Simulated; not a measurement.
# La2Se2, HSE06: a self-consistent calculation at fixed positions

Program: an electronic-structure code (development build), plane waves with its own PAW datasets. The cell is strained, with displaced atoms. It was generated, and needn't be a real material.

## Input

Lengths are in Å, energies in eV and positions fractional. Keys for the starting density, mixing and convergence are left out.

```yaml
crystal:
  lattice:
    - [-3.131827, 6.179393, 3.194372]
    - [3.029477, -0.007046, 3.106113]
    - [3.013629, 3.026196, 0.008803]
  atoms:
    - { symbol: La, position: [0.995584, 0.909234, 0.051689] }
    - { symbol: La, position: [0.535894, 0.456772, 0.015078] }
    - { symbol: Se, position: [0.28245, 0.786397, 0.453472] }
    - { symbol: Se, position: [0.754911, 0.261879, 0.39374] }
kpoints:
  mp_grid: { grid: [2, 3, 3], shift: [0, 0, 0] }
magnetization:
  spin_polarized: false
scf:
  occupations: { method: cold, width: 0.2213 }
hamiltonian:
  pseudopotentials: { kind: paw }
  xc: hse06
basis:
  ecutwfc: 420
```

## Result

The hybrid ran on the mesh above. Its free energy and density were then corrected to a 3×5×5 mesh, by adding the change that a PBE run showed between the two meshes.

- Free energy: -23457.1051 eV per cell, -5864.2763 eV per atom (its zero depends on the PAW datasets)
- Valence electrons: 54
- k-points at the start of the run: 10
- Spin: not polarised

Electrons near each atom are the smooth valence density's integral over a sphere (radii in Å: La 1.40, Se 1.40). The spheres may overlap, only waves up to 11 Å⁻¹ are summed, and the values aren't ionic charges.

| Atom | Electrons |
|---|---|
| La 1 | 8.18 |
| La 2 | 8.31 |
| Se 3 | 15.13 |
| Se 4 | 15.36 |

Long-wave Fourier components of the smooth valence density, as its integral over the cell times exp(-iG·r), in electrons:

| h k l | d, Å | Re | Im |
|---|---|---|---|
| 1 0 0 | 7.224 | -2.34 | 2.56 |
| 0 1 0 | 3.730 | 1.20 | 1.25 |
| 1 0 1 | 3.660 | 6.20 | 2.56 |
| 0 1 1 | 3.657 | -6.19 | -1.77 |
| 2 0 0 | 3.612 | -13.5 | 3.63 |
| 1 -1 0 | 3.545 | -15.3 | -5.98 |
| 1 1 1 | 3.532 | -12.2 | -3.63 |
| 0 0 1 | 3.519 | -11.1 | -13.0 |
| 1 1 0 | 3.123 | 29.0 | -3.30 |
| 2 0 1 | 3.059 | 27.5 | 1.82 |
| 1 -1 -1 | 3.046 | 27.3 | -11.8 |
| 2 1 1 | 2.842 | 8.88 | 2.88 |
| 1 0 -1 | 2.826 | -2.02 | 2.85 |
| 2 -1 0 | 2.822 | 2.45 | 0.41 |

This state isn't known to be the ground state.
